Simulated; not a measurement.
# NaMnO2, r2SCANh: a self-consistent calculation at fixed positions

Program: an electronic-structure code (development build), plane waves with its own PAW datasets. The cell is a known structure type with other elements put in, at an estimated volume. It was generated, and needn't be a real material.

## Input

Lengths are in Å, energies in eV and positions fractional. Keys for the starting density, mixing and convergence are left out.

```yaml
crystal:
  lattice:
    - [0.835119, -2.977996, 0.0]
    - [0.0, 1.60609, -2.64317]
    - [4.892171, 2.977996, 0.0]
  atoms:
    - { symbol: Na, position: [0.0, 0.0, 0.0], spin: 0.0 }
    - { symbol: Mn, position: [0.5, 0.5, 0.5], spin: 4.5 }
    - { symbol: O, position: [0.222, 0.778, 0.666], spin: 0.0 }
    - { symbol: O, position: [0.778, 0.222, 0.334], spin: 0.0 }
kpoints:
  mp_grid: { grid: [4, 4, 2], shift: [0, 0, 0] }
magnetization:
  spin_polarized: true
scf:
  occupations: { method: fermi_dirac }
hamiltonian:
  pseudopotentials: { kind: paw }
  xc: r2scanh
basis:
  ecutwfc: 500
```

## Result

The hybrid ran on the mesh above. Its free energy and density were then corrected to a 7×7×4 mesh, by adding the change that an r2SCAN run showed between the two meshes.

- Free energy: -6530.9298 eV per cell, -1632.7324 eV per atom (its zero depends on the PAW datasets)
- Valence electrons: 36
- k-points at the start of the run: 14
- Spin: collinear
- Total spin moment of the cell: about 4.0 μB

Electrons near each atom are the smooth valence density's integral over a sphere (radii in Å: Na 1.40, Mn 1.40, O 0.95). The spheres may overlap, only waves up to 11 Å⁻¹ are summed, and the values aren't ionic charges. The spin moments are the program's own, from other spheres that don't overlap.

| Atom | Electrons | Spin moment, μB |
|---|---|---|
| Na 1 | 8.33 | 0.01 |
| Mn 2 | 15.00 | 3.49 |
| O 3 | 5.76 | 0.00 |
| O 4 | 5.76 | 0.00 |

Long-wave Fourier components of the smooth valence density, as the integral over the cell of the density times exp(-iG·r), in electrons:

| h k l | d, Å | Re | Im |
|---|---|---|---|
| 0 0 1 | 5.442 | -10.7 | 0.00 |
| 0 0 2 | 2.721 | 11.8 | 0.00 |
| 1 -1 -1 | 2.643 | -1.67 | 0.00 |
| 0 1 0 | 2.643 | -1.69 | 0.00 |
| 1 0 0 | 2.643 | -1.69 | 0.00 |
| 0 1 1 | 2.545 | 7.85 | 0.00 |
| 1 0 -1 | 2.545 | 7.85 | 0.00 |
| 1 -1 0 | 2.545 | 7.85 | 0.00 |
| 1 -1 -2 | 2.239 | 19.5 | 0.00 |
| 0 1 -1 | 2.239 | 19.5 | 0.00 |
| 1 0 1 | 2.239 | 19.5 | 0.00 |
| 0 1 2 | 2.071 | 2.58 | 0.00 |
| 1 -1 1 | 2.071 | 2.57 | 0.00 |
| 1 0 -2 | 2.071 | 2.58 | 0.00 |

This state isn't known to be the ground state. The atoms' spin moments are those before the correction to the finer mesh.
